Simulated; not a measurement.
# InSb, PBEsol: a self-consistent calculation at fixed positions

Program: an electronic-structure code (development build), plane waves with its own PAW datasets. The cell is a known structure type with other elements put in, at an estimated volume. It was generated, and needn't be a real material.

## Input

Lengths are in Å, energies in eV and positions fractional. Keys for the starting density, mixing and convergence are left out.

```yaml
crystal:
  lattice:
    - [0.0, 3.124204, 3.124204]
    - [3.124204, 0.0, 3.124204]
    - [3.124204, 3.124204, 0.0]
  atoms:
    - { symbol: In, position: [0.0, 0.0, 0.0] }
    - { symbol: Sb, position: [0.5, 0.5, 0.5] }
kpoints:
  mp_grid: { grid: [5, 5, 5], shift: [0.0, 0.0, 0.0] }
magnetization:
  spin_polarized: false
scf:
  occupations: { method: fermi_dirac }
  lower_state_search: "off"
hamiltonian:
  pseudopotentials: { kind: paw }
  xc: pbesol
basis:
  ecutwfc: 420
```

## Result

- Free energy: -11933.3671 eV per cell, -5966.6835 eV per atom (its zero depends on the PAW datasets)
- Energy extrapolated to zero smearing: -11933.3368 eV per cell
- Valence electrons: 28
- k-points at the start of the run: 10
- Spin: not polarised

Electrons near each atom are the smooth valence density's integral over a sphere (radii in Å: In 1.40, Sb 1.40). The spheres may overlap, only waves up to 11 Å⁻¹ are summed, and the values aren't ionic charges.

| Atom | Electrons |
|---|---|
| In 1 | 11.35 |
| Sb 2 | 13.00 |

Long-wave Fourier components of the smooth valence density, as its integral over the cell times exp(-iG·r), in electrons:

| h k l | d, Å | Re | Im |
|---|---|---|---|
| 0 0 1 | 3.607 | -1.48 | 0.00 |
| 0 1 0 | 3.607 | -1.48 | 0.00 |
| 1 0 0 | 3.607 | -1.48 | 0.00 |
| 1 1 1 | 3.607 | -1.48 | 0.00 |
| 0 1 1 | 3.124 | 16.9 | 0.00 |
| 1 0 1 | 3.124 | 16.9 | 0.00 |
| 1 1 0 | 3.124 | 16.9 | 0.00 |
| 0 1 -1 | 2.209 | 12.0 | 0.00 |
| 1 0 -1 | 2.209 | 12.0 | 0.00 |
| 1 1 2 | 2.209 | 12.0 | 0.00 |
| 1 2 1 | 2.209 | 12.0 | 0.00 |
| 1 -1 0 | 2.209 | 12.0 | 0.00 |
| 2 1 1 | 2.209 | 12.0 | 0.00 |
| 0 1 2 | 1.884 | -1.09 | 0.00 |

This state isn't known to be the ground state.
